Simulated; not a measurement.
# DyS2Rb, PBE: a self-consistent calculation at fixed positions

Program: an electronic-structure code (development build), plane waves with its own PAW datasets. The cell is strained, with displaced atoms. It was generated, and needn't be a real material.

## Input

Lengths are in Å, energies in eV and positions fractional. Keys for the starting density, mixing and convergence are left out.

```yaml
crystal:
  lattice:
    - [2.047067, 3.577067, -0.007655]
    - [-2.032624, 3.568728, -0.03503]
    - [0.046622, -2.428236, 7.626205]
  atoms:
    - { symbol: Dy, position: [0.484009, 0.516341, 0.494808] }
    - { symbol: S, position: [0.186909, 0.241984, 0.684597] }
    - { symbol: S, position: [0.78324, 0.768503, 0.310009] }
    - { symbol: Rb, position: [0.008236, 0.996262, 0.995775] }
kpoints:
  mp_grid: { grid: [5, 5, 3], shift: [0.0, 0.5, 0.5] }
magnetization:
  spin_polarized: false
scf:
  occupations: { method: fermi_dirac }
  lower_state_search: "off"
hamiltonian:
  pseudopotentials: { kind: paw }
  xc: pbe
basis:
  ecutwfc: 420
```

## Result

- Free energy: -15680.0398 eV per cell, -3920.0100 eV per atom (its zero depends on the PAW datasets)
- Energy extrapolated to zero smearing: -15679.6615 eV per cell
- Valence electrons: 41
- k-points at the start of the run: 38
- Spin: not polarised

Electrons near each atom are the smooth valence density's integral over a sphere (radii in Å: Dy 1.40, S 1.32, Rb 1.40). The spheres may overlap, only waves up to 11 Å⁻¹ are summed, and the values aren't ionic charges.

| Atom | Electrons |
|---|---|
| Dy 1 | 17.85 |
| S 2 | 5.35 |
| S 3 | 5.36 |
| Rb 4 | 7.48 |

Long-wave Fourier components of the smooth valence density, as the integral over the cell of the density times exp(-iG·r), in electrons:

| h k l | d, Å | Re | Im |
|---|---|---|---|
| 0 0 1 | 7.611 | -14.7 | -0.46 |
| 0 0 2 | 3.805 | 14.5 | 1.05 |
| 1 1 -1 | 3.536 | -8.89 | 0.21 |
| 1 0 0 | 3.510 | -6.80 | -1.46 |
| 0 1 0 | 3.485 | -8.25 | 1.52 |
| 1 1 0 | 3.398 | 12.5 | -0.54 |
| 0 1 -1 | 3.395 | 12.2 | -1.55 |
| 1 0 -1 | 3.384 | 12.0 | 0.05 |
| 1 1 -2 | 3.045 | 22.1 | -1.07 |
| 1 0 1 | 3.022 | 20.9 | 2.04 |
| 0 1 1 | 2.983 | 21.4 | -0.75 |
| 0 1 -2 | 2.820 | -5.01 | 1.71 |
| 1 1 1 | 2.797 | -4.94 | -0.11 |
| 1 0 -2 | 2.795 | -6.06 | -0.69 |

This state isn't known to be the ground state. Spin polarisation was switched off, and a magnetic state may lie much lower.
